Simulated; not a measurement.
# Cd2Se4In2, r2SCAN: a self-consistent calculation at fixed positions

Program: an electronic-structure code (development build), plane waves with its own PAW datasets. The cell is a known structure type with other elements put in, at an estimated volume. It was generated, and needn't be a real material.

## Input

Lengths are in Å, energies in eV and positions fractional. Keys for the starting density, mixing and convergence are left out.

```yaml
crystal:
  lattice:
    - [0.0, 6.16744, 0.0]
    - [6.16744, 0.0, 0.0]
    - [3.08372, 3.08372, -5.916956]
  atoms:
    - { symbol: Cd, position: [0.0, 0.0, 0.0] }
    - { symbol: Cd, position: [0.75, 0.25, 0.5] }
    - { symbol: Se, position: [0.375, 0.38345, 0.75] }
    - { symbol: Se, position: [0.61655, 0.125, 0.25] }
    - { symbol: Se, position: [0.875, 0.86655, 0.75] }
    - { symbol: Se, position: [0.13345, 0.625, 0.25] }
    - { symbol: In, position: [0.5, 0.5, 0.0] }
    - { symbol: In, position: [0.25, 0.75, 0.5] }
kpoints:
  mp_grid: { grid: [4, 4, 3], shift: [0.0, 0.0, 0.5] }
magnetization:
  spin_polarized: false
scf:
  occupations: { method: fermi_dirac }
  lower_state_search: "off"
hamiltonian:
  pseudopotentials: { kind: paw }
  xc: r2scan
basis:
  ecutwfc: 500
```

## Result

- Free energy: -49676.1350 eV per cell, -6209.5169 eV per atom (its zero depends on the PAW datasets)
- Energy extrapolated to zero smearing: -49676.0887 eV per cell
- Valence electrons: 130
- k-points at the start of the run: 17
- Spin: not polarised

Electrons near each atom are the smooth valence density's integral over a sphere (radii in Å: Cd 1.40, Se 1.40, In 1.40). The spheres may overlap, only waves up to 11 Å⁻¹ are summed, and the values aren't ionic charges.

| Atom | Electrons |
|---|---|
| Cd 1 | 18.74 |
| Cd 2 | 18.74 |
| Se 3 | 15.14 |
| Se 4 | 15.14 |
| Se 5 | 15.14 |
| Se 6 | 15.14 |
| In 7 | 11.55 |
| In 8 | 11.55 |

Long-wave Fourier components of the smooth valence density, as its integral over the cell times exp(-iG·r), in electrons:

| h k l | d, Å | Re | Im |
|---|---|---|---|
| 0 1 0 | 5.469 | 5.69 | -5.69 |
| 0 1 1 | 5.469 | 5.69 | 5.69 |
| 1 0 0 | 5.469 | 5.69 | 5.69 |
| 1 0 1 | 5.469 | 5.69 | -5.69 |
| 1 1 0 | 3.510 | 46.5 | 47.9 |
| 1 1 2 | 3.510 | 46.5 | -47.9 |
| 1 -1 1 | 3.510 | 46.5 | 47.9 |
| 1 -1 -1 | 3.510 | 46.5 | -47.9 |
| 0 1 2 | 3.323 | 7.01 | -7.01 |
| 0 1 -1 | 3.323 | 7.01 | 7.01 |
| 1 0 2 | 3.323 | 7.01 | 7.01 |
| 1 0 -1 | 3.323 | 7.01 | -7.01 |
| 0 2 1 | 3.084 | -1.41 | 0.00 |
| 2 0 1 | 3.084 | -1.41 | 0.00 |

This state isn't known to be the ground state.
